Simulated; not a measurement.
# Fe6Ga6Sc, PBE: a self-consistent calculation at fixed positions

Program: an electronic-structure code (development build), plane waves with its own PAW datasets. The cell matches entry 1524060 of the Crystallography Open Database, at 0.975 times its volume per atom.

## Input

Lengths are in Å, energies in eV and positions fractional. Keys for the starting density, mixing and convergence are left out.

```yaml
crystal:
  lattice:
    - [0.0, 0.0, 4.96735]
    - [4.180448, -4.270691, 2.483675]
    - [4.180448, 4.270691, -2.483675]
  atoms:
    - { symbol: Fe, position: [0.5, 0.757, 0.757] }
    - { symbol: Fe, position: [0.5, 0.243, 0.243] }
    - { symbol: Ga, position: [0.335, 0.165, 0.835] }
    - { symbol: Ga, position: [0.665, 0.835, 0.165] }
    - { symbol: Ga, position: [0.0, 0.336, 0.336] }
    - { symbol: Ga, position: [0.0, 0.664, 0.664] }
    - { symbol: Sc, position: [0.0, 0.0, 0.0] }
    - { symbol: Ga, position: [0.345, 0.655, 0.345] }
    - { symbol: Ga, position: [0.655, 0.345, 0.655] }
    - { symbol: Fe, position: [0.5, 0.0, 0.5] }
    - { symbol: Fe, position: [0.0, 0.0, 0.5] }
    - { symbol: Fe, position: [0.5, 0.5, 0.0] }
    - { symbol: Fe, position: [0.0, 0.5, 0.0] }
kpoints:
  mp_grid: { grid: [4, 3, 3], shift: [0.5, 0.0, 0.0] }
magnetization:
  spin_polarized: false
scf:
  occupations: { method: fermi_dirac }
  lower_state_search: "off"
hamiltonian:
  pseudopotentials: { kind: paw }
  xc: pbe
basis:
  ecutwfc: 420
```

## Result

- Free energy: -51718.8952 eV per cell, -3978.3766 eV per atom (its zero depends on the PAW datasets)
- Energy extrapolated to zero smearing: -51718.4896 eV per cell
- Valence electrons: 185
- k-points at the start of the run: 12
- Spin: not polarised

Electrons near each atom are the smooth valence density's integral over a sphere (radii in Å: Fe 1.40, Ga 1.40, Sc 1.40). The spheres may overlap, only waves up to 11 Å⁻¹ are summed, and the values aren't ionic charges.

| Atom | Electrons |
|---|---|
| Fe 1 | 16.16 |
| Fe 2 | 16.16 |
| Ga 3 | 12.41 |
| Ga 4 | 12.41 |
| Ga 5 | 12.25 |
| Ga 6 | 12.25 |
| Sc 7 | 9.48 |
| Ga 8 | 12.33 |
| Ga 9 | 12.33 |
| Fe 10 | 16.11 |
| Fe 11 | 16.11 |
| Fe 12 | 16.11 |
| Fe 13 | 16.11 |

Long-wave Fourier components of the smooth valence density, as its integral over the cell times exp(-iG·r), in electrons:

| h k l | d, Å | Re | Im |
|---|---|---|---|
| 0 0 1 | 5.975 | -2.63 | 0.00 |
| 0 1 0 | 5.975 | -2.63 | 0.00 |
| 1 0 0 | 4.294 | -20.3 | 0.00 |
| 1 1 -1 | 4.294 | -20.3 | 0.00 |
| 0 1 -1 | 4.271 | -15.6 | 0.00 |
| 1 0 -1 | 4.271 | -4.07 | 0.00 |
| 1 1 0 | 4.271 | -4.07 | 0.00 |
| 0 1 1 | 4.180 | -39.7 | 0.00 |
| 1 0 1 | 3.020 | -1.99 | 0.00 |
| 1 1 -2 | 3.020 | -1.99 | 0.00 |
| 1 2 -1 | 3.020 | -1.99 | 0.00 |
| 1 -1 0 | 3.020 | -1.99 | 0.00 |
| 1 0 -2 | 2.995 | 1.10 | 0.00 |
| 1 1 1 | 2.995 | 1.10 | 0.00 |

This state isn't known to be the ground state.
